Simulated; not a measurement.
# Nb5Ni4P4, LDA: a self-consistent calculation at fixed positions

Program: an electronic-structure code (development build), plane waves with its own PAW datasets. The cell is a slab in vacuum. It was generated, and needn't be a real material.

## Input

Lengths are in Å, energies in eV and positions fractional. Keys for the starting density, mixing and convergence are left out.

```yaml
crystal:
  lattice:
    - [3.508171, 0.0, 0.0]
    - [1.54404, 7.15493, 0.0]
    - [0.0, 0.0, 23.21054315]
  atoms:
    - { symbol: Nb, position: [0.329233, 0.003075, 0.47074709] }
    - { symbol: Nb, position: [0.749776, 0.074684, 0.58093273] }
    - { symbol: Nb, position: [0.977614, 0.686557, 0.49520978] }
    - { symbol: Nb, position: [0.833362, 0.966363, 0.37090491] }
    - { symbol: Nb, position: [0.652476, 0.335727, 0.45291214] }
    - { symbol: Ni, position: [0.008292, 0.687123, 0.61916504] }
    - { symbol: Ni, position: [0.996896, 0.526335, 0.3825349] }
    - { symbol: Ni, position: [0.206682, 0.323007, 0.63378711] }
    - { symbol: Ni, position: [0.569476, 0.482369, 0.56676847] }
    - { symbol: P, position: [0.212255, 0.217691, 0.36621289] }
    - { symbol: P, position: [0.173101, 0.314011, 0.53961264] }
    - { symbol: P, position: [0.43186, 0.795673, 0.57190581] }
    - { symbol: P, position: [0.459984, 0.674816, 0.40722588] }
kpoints:
  mp_grid: { grid: [5, 3, 1], shift: [0.0, 0.0, 0.0] }
magnetization:
  spin_polarized: false
scf:
  occupations: { method: fermi_dirac }
  lower_state_search: "off"
hamiltonian:
  pseudopotentials: { kind: paw }
  xc: lda
efield:
  axis: 3
  dipole_correction: true
  amplitude: 0.085
basis:
  ecutwfc: 420
```

## Result

- Free energy: -48212.8229 eV per cell, -3708.6787 eV per atom (its zero depends on the PAW datasets)
- Energy extrapolated to zero smearing: -48212.6402 eV per cell
- Valence electrons: 157
- k-points at the start of the run: 8
- Spin: not polarised

Electrons near each atom are the smooth valence density's integral over a sphere (radii in Å: Nb 1.40, Ni 1.38, P 1.39). The spheres may overlap, only waves up to 11 Å⁻¹ are summed, and the values aren't ionic charges.

| Atom | Electrons |
|---|---|
| Nb 1 | 11.39 |
| Nb 2 | 11.26 |
| Nb 3 | 11.36 |
| Nb 4 | 11.28 |
| Nb 5 | 11.32 |
| Ni 6 | 17.77 |
| Ni 7 | 18.19 |
| Ni 8 | 17.56 |
| Ni 9 | 18.25 |
| P 10 | 4.71 |
| P 11 | 5.24 |
| P 12 | 5.18 |
| P 13 | 5.12 |

Long-wave Fourier components of the smooth valence density, as the integral over the cell of the density times exp(-iG·r), in electrons:

| h k l | d, Å | Re | Im |
|---|---|---|---|
| 0 0 1 | 23.210 | -129 | 8.21 |
| 0 0 2 | 11.605 | 61.1 | -13.7 |
| 0 0 3 | 7.737 | 9.32 | 14.2 |
| 0 1 0 | 7.155 | -26.9 | -1.15 |
| 0 1 1 | 6.837 | 24.6 | -8.38 |
| 0 1 -1 | 6.837 | 18.4 | 8.37 |
| 0 1 2 | 6.090 | -11.3 | 13.8 |
| 0 1 -2 | 6.090 | -4.25 | -9.47 |
| 0 0 4 | 5.803 | -48.5 | -9.38 |
| 0 1 3 | 5.253 | -7.12 | -11.7 |
| 0 1 -3 | 5.253 | -8.27 | 6.05 |
| 0 0 5 | 4.642 | 45.8 | 1.22 |
| 0 1 4 | 4.507 | 21.5 | 5.37 |
| 0 1 -4 | 4.507 | 14.1 | -2.81 |

This state isn't known to be the ground state. Spin polarisation was switched off, and a magnetic state may lie much lower.
